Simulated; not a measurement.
# Bi4S3, BLYP: a self-consistent calculation at fixed positions

Program: an electronic-structure code (development build), plane waves with its own PAW datasets. The cell is strained, with displaced atoms. It was generated, and needn't be a real material.

## Input

Lengths are in Å, energies in eV and positions fractional. Keys for the starting density, mixing and convergence are left out.

```yaml
crystal:
  lattice:
    - [2.099785, 3.639803, 0.004359]
    - [-2.07249, 3.624044, 0.006312]
    - [-0.015244, -2.401888, 13.411989]
  atoms:
    - { symbol: Bi, position: [0.17762, 0.194756, 0.44254] }
    - { symbol: Bi, position: [0.919056, 0.766469, 0.578584] }
    - { symbol: Bi, position: [0.33843, 0.249879, 0.865639] }
    - { symbol: Bi, position: [0.739265, 0.686684, 0.136678] }
    - { symbol: S, position: [0.862718, 0.108932, 0.026926] }
    - { symbol: S, position: [0.370551, 0.473533, 0.274721] }
    - { symbol: S, position: [0.553888, 0.610658, 0.725531] }
kpoints:
  mp_grid: { grid: [5, 5, 2], shift: [0.5, 0.0, 0.5] }
magnetization:
  spin_polarized: false
scf:
  occupations: { method: fermi_dirac }
  lower_state_search: "off"
hamiltonian:
  pseudopotentials: { kind: paw }
  xc: blyp
basis:
  ecutwfc: 420
```

## Result

- Free energy: -52420.3020 eV per cell, -7488.6146 eV per atom (its zero depends on the PAW datasets)
- Energy extrapolated to zero smearing: -52420.2420 eV per cell
- Valence electrons: 78
- k-points at the start of the run: 25
- Spin: not polarised

Electrons near each atom are the smooth valence density's integral over a sphere (radii in Å: Bi 1.40, S 1.32). The spheres may overlap, only waves up to 11 Å⁻¹ are summed, and the values aren't ionic charges.

| Atom | Electrons |
|---|---|
| Bi 1 | 12.88 |
| Bi 2 | 12.91 |
| Bi 3 | 12.63 |
| Bi 4 | 12.71 |
| S 5 | 5.35 |
| S 6 | 5.13 |
| S 7 | 5.12 |

Long-wave Fourier components of the smooth valence density, as its integral over the cell times exp(-iG·r), in electrons:

| h k l | d, Å | Re | Im |
|---|---|---|---|
| 0 0 1 | 13.415 | -3.36 | 0.61 |
| 0 0 2 | 6.708 | 8.39 | -3.84 |
| 0 0 3 | 4.472 | -16.6 | -0.34 |
| 1 1 -1 | 3.616 | 8.94 | -0.37 |
| 1 0 0 | 3.615 | 3.43 | -1.25 |
| 0 1 0 | 3.592 | -2.64 | -0.80 |
| 1 1 0 | 3.576 | -19.2 | 3.11 |
| 1 0 -1 | 3.572 | -16.2 | 9.26 |
| 0 1 -1 | 3.548 | -5.50 | -5.18 |
| 1 0 1 | 3.415 | -6.79 | 5.22 |
| 1 1 -2 | 3.413 | -5.99 | 2.13 |
| 0 1 1 | 3.397 | 0.16 | -0.55 |
| 0 0 4 | 3.354 | -11.5 | -0.92 |
| 1 1 1 | 3.314 | -5.81 | 0.05 |

This state isn't known to be the ground state.
